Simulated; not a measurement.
# Sc12Rh2Te4, PBE: a self-consistent calculation at fixed positions

Program: an electronic-structure code (development build), plane waves with its own PAW datasets. The cell is a slab in vacuum. It was generated, and needn't be a real material.

## Input

Lengths are in Å, energies in eV and positions fractional. Keys for the starting density, mixing and convergence are left out.

```yaml
crystal:
  lattice:
    - [7.917425, 0.0, 0.0]
    - [3.764054, 7.965607, 0.0]
    - [0.0, 0.0, 15.985619]
  atoms:
    - { symbol: Sc, position: [0.633972, 0.198855, 0.181876] }
    - { symbol: Sc, position: [0.536759, 0.417837, 0.388105] }
    - { symbol: Sc, position: [0.924999, 0.363668, 0.123156] }
    - { symbol: Sc, position: [0.793193, 0.623344, 0.355898] }
    - { symbol: Sc, position: [0.206948, 0.794505, 0.030563] }
    - { symbol: Sc, position: [0.091147, 0.022974, 0.228877] }
    - { symbol: Sc, position: [0.325985, 0.087176, 0.078927] }
    - { symbol: Sc, position: [0.246722, 0.31557, 0.297007] }
    - { symbol: Sc, position: [0.933687, 0.761379, 0.155275] }
    - { symbol: Sc, position: [0.796701, 0.998478, 0.361234] }
    - { symbol: Sc, position: [0.515324, 0.595804, 0.191936] }
    - { symbol: Sc, position: [0.355163, 0.871649, 0.411309] }
    - { symbol: Rh, position: [0.97277, 0.075754, 0.083565] }
    - { symbol: Rh, position: [0.874162, 0.290699, 0.293223] }
    - { symbol: Te, position: [0.260814, 0.440173, 0.100262] }
    - { symbol: Te, position: [0.163398, 0.687706, 0.321454] }
    - { symbol: Te, position: [0.667656, 0.693947, 0.034136] }
    - { symbol: Te, position: [0.535749, 0.931772, 0.229974] }
kpoints:
  mp_grid: { grid: [3, 3, 1], shift: [0.0, 0.0, 0.0] }
magnetization:
  spin_polarized: false
scf:
  occupations: { method: fermi_dirac }
  lower_state_search: "off"
hamiltonian:
  pseudopotentials: { kind: paw }
  xc: pbe
basis:
  ecutwfc: 420
```

## Result

- Free energy: -66358.2810 eV per cell, -3686.5712 eV per atom (its zero depends on the PAW datasets)
- Energy extrapolated to zero smearing: -66357.8268 eV per cell
- Valence electrons: 230
- k-points at the start of the run: 5
- Spin: not polarised

Electrons near each atom are the smooth valence density's integral over a sphere (radii in Å: Sc 1.40, Rh 1.40, Te 1.40). The spheres may overlap, only waves up to 11 Å⁻¹ are summed, and the values aren't ionic charges.

| Atom | Electrons |
|---|---|
| Sc 1 | 9.47 |
| Sc 2 | 9.37 |
| Sc 3 | 9.57 |
| Sc 4 | 9.33 |
| Sc 5 | 9.48 |
| Sc 6 | 9.74 |
| Sc 7 | 9.46 |
| Sc 8 | 9.32 |
| Sc 9 | 9.41 |
| Sc 10 | 9.34 |
| Sc 11 | 9.37 |
| Sc 12 | 9.28 |
| Rh 13 | 16.33 |
| Rh 14 | 16.15 |
| Te 15 | 14.18 |
| Te 16 | 14.17 |
| Te 17 | 14.10 |
| Te 18 | 14.18 |

Long-wave Fourier components of the smooth valence density, as its integral over the cell times exp(-iG·r), in electrons:

| h k l | d, Å | Re | Im |
|---|---|---|---|
| 0 0 1 | 15.986 | 42.6 | -160 |
| 0 0 2 | 7.993 | -30.2 | -22.2 |
| 0 1 0 | 7.966 | 6.43 | 6.88 |
| 1 0 0 | 7.158 | 9.77 | 0.09 |
| 0 1 1 | 7.130 | 1.46 | -3.43 |
| 0 1 -1 | 7.130 | 12.3 | 4.76 |
| 1 1 0 | 7.020 | 15.1 | -15.3 |
| 1 0 1 | 6.533 | 14.6 | -15.9 |
| 1 0 -1 | 6.533 | 7.54 | 2.17 |
| 1 1 1 | 6.428 | -9.35 | -19.2 |
| 1 1 -1 | 6.428 | -0.36 | 1.15 |
| 0 1 2 | 5.642 | -13.1 | 8.50 |
| 0 1 -2 | 5.642 | 10.4 | 28.2 |
| 1 0 2 | 5.332 | -11.4 | -17.8 |

This state isn't known to be the ground state.
